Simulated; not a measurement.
# Ba2Ag2Sb2F2, a composed functional: a self-consistent calculation at fixed positions

Program: an electronic-structure code (development build), plane waves with its own PAW datasets. The cell is a known structure type with other elements put in, then strained and with its atoms displaced. It was generated, and needn't be a real material.

## Input

Lengths are in Å, energies in eV and positions fractional. Keys for the starting density, mixing and convergence are left out.

```yaml
crystal:
  lattice:
    - [4.522986, -0.020672, -0.027853]
    - [-0.020672, 4.480257, -0.03026]
    - [-0.059244, -0.064362, 9.511561]
  atoms:
    - { symbol: Ba, position: [0.251796, 0.255151, 0.356884] }
    - { symbol: Ba, position: [0.751762, 0.739186, 0.641834] }
    - { symbol: Ag, position: [0.262063, 0.743233, 0.008713] }
    - { symbol: Ag, position: [0.737562, 0.247315, 0.994378] }
    - { symbol: Sb, position: [0.245202, 0.259301, 0.80594] }
    - { symbol: Sb, position: [0.756627, 0.742996, 0.177945] }
    - { symbol: F, position: [0.258933, 0.750301, 0.507745] }
    - { symbol: F, position: [0.74404, 0.25071, 0.497236] }
kpoints:
  mp_grid: { grid: [4, 4, 2], shift: [0.0, 0.5, 0.5] }
magnetization:
  spin_polarized: false
scf:
  occupations: { method: gaussian, width: 0.0197 }
  lower_state_search: "off"
hamiltonian:
  pseudopotentials: { kind: paw }
  xc: { exchange: r2scan, correlation: pbe }
basis:
  ecutwfc: 500
```

## Result

- Free energy: -41760.6392 eV per cell, -5220.0799 eV per atom (its zero depends on the PAW datasets)
- Energy extrapolated to zero smearing: -41760.6383 eV per cell
- Valence electrons: 102
- k-points at the start of the run: 16
- Spin: not polarised

Electrons near each atom are the smooth valence density's integral over a sphere (radii in Å: Ba 1.40, Ag 1.40, Sb 1.40, F 0.96). The spheres may overlap, only waves up to 11 Å⁻¹ are summed, and the values aren't ionic charges.

| Atom | Electrons |
|---|---|
| Ba 1 | 7.36 |
| Ba 2 | 7.38 |
| Ag 3 | 18.04 |
| Ag 4 | 18.03 |
| Sb 5 | 13.12 |
| Sb 6 | 13.16 |
| F 7 | 6.76 |
| F 8 | 6.76 |

Long-wave Fourier components of the smooth valence density, as its integral over the cell times exp(-iG·r), in electrons:

| h k l | d, Å | Re | Im |
|---|---|---|---|
| 0 0 1 | 9.510 | 22.6 | 0.40 |
| 0 0 2 | 4.755 | 25.5 | -2.73 |
| 1 0 0 | 4.523 | -2.18 | 0.02 |
| 0 1 0 | 4.480 | -2.20 | -0.01 |
| 1 0 -1 | 4.104 | -12.4 | 0.98 |
| 0 1 -1 | 4.074 | -13.4 | 1.23 |
| 1 0 1 | 4.065 | 9.59 | 0.97 |
| 0 1 1 | 4.032 | 12.5 | 0.69 |
| 1 0 -2 | 3.298 | -21.4 | 1.67 |
| 0 1 -2 | 3.283 | -24.1 | 1.17 |
| 1 0 2 | 3.257 | 15.0 | 1.34 |
| 0 1 2 | 3.239 | 24.6 | 1.52 |
| 1 -1 0 | 3.198 | -11.5 | 0.63 |
| 0 0 3 | 3.170 | 4.32 | -2.77 |

This state isn't known to be the ground state.
